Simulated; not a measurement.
# TmPd3Si, PBE0: a self-consistent calculation at fixed positions

Program: an electronic-structure code (development build), plane waves with its own PAW datasets. The cell is a known structure type with other elements put in, at an estimated volume. It was generated, and needn't be a real material.

## Input

Lengths are in Å, energies in eV and positions fractional. Keys for the starting density, mixing and convergence are left out.

```yaml
crystal:
  lattice:
    - [4.242327, 0.0, 0.0]
    - [0.0, 4.242327, 0.0]
    - [0.0, 0.0, 4.242327]
  atoms:
    - { symbol: Tm, position: [0.0, 0.0, 0.0] }
    - { symbol: Pd, position: [0.0, 0.5, 0.5] }
    - { symbol: Pd, position: [0.5, 0.0, 0.5] }
    - { symbol: Pd, position: [0.5, 0.5, 0.0] }
    - { symbol: Si, position: [0.5, 0.5, 0.5] }
kpoints:
  mp_grid: { grid: [3, 3, 3], shift: [0, 0, 0] }
magnetization:
  spin_polarized: false
scf:
  occupations: { method: fermi_dirac }
hamiltonian:
  pseudopotentials: { kind: paw }
  xc: pbe0
basis:
  ecutwfc: 420
```

## Result

The hybrid ran on the mesh above. Its free energy and density were then corrected to a 4×4×4 mesh, by adding the change that a PBE run showed between the two meshes.

- Free energy: -34468.9453 eV per cell, -6893.7891 eV per atom (its zero depends on the PAW datasets)
- Valence electrons: 81
- Spin: not polarised

Electrons near each atom are the smooth valence density's integral over a sphere (radii in Å: Tm 1.40, Pd 1.40, Si 1.40). The spheres may overlap, only waves up to 11 Å⁻¹ are summed, and the values aren't ionic charges.

| Atom | Electrons |
|---|---|
| Tm 1 | 20.78 |
| Pd 2 | 17.86 |
| Pd 3 | 17.86 |
| Pd 4 | 17.86 |
| Si 5 | 5.91 |

Long-wave Fourier components of the smooth valence density, as its integral over the cell times exp(-iG·r), in electrons:

| h k l | d, Å | Re | Im |
|---|---|---|---|
| 0 0 1 | 4.242 | 1.89 | 0.00 |
| 0 1 0 | 4.242 | 1.90 | 0.00 |
| 1 0 0 | 4.242 | 1.90 | 0.00 |
| 0 1 1 | 3.000 | 5.01 | 0.00 |
| 0 1 -1 | 3.000 | 5.01 | 0.00 |
| 1 0 1 | 3.000 | 5.01 | 0.00 |
| 1 0 -1 | 3.000 | 5.01 | 0.00 |
| 1 1 0 | 3.000 | 5.04 | 0.00 |
| 1 -1 0 | 3.000 | 5.01 | 0.00 |
| 1 1 1 | 2.449 | 42.1 | 0.00 |
| 1 1 -1 | 2.449 | 42.1 | 0.00 |
| 1 -1 1 | 2.449 | 42.1 | 0.00 |
| 1 -1 -1 | 2.449 | 42.1 | 0.00 |
| 0 0 2 | 2.121 | 36.5 | 0.00 |

This state isn't known to be the ground state.
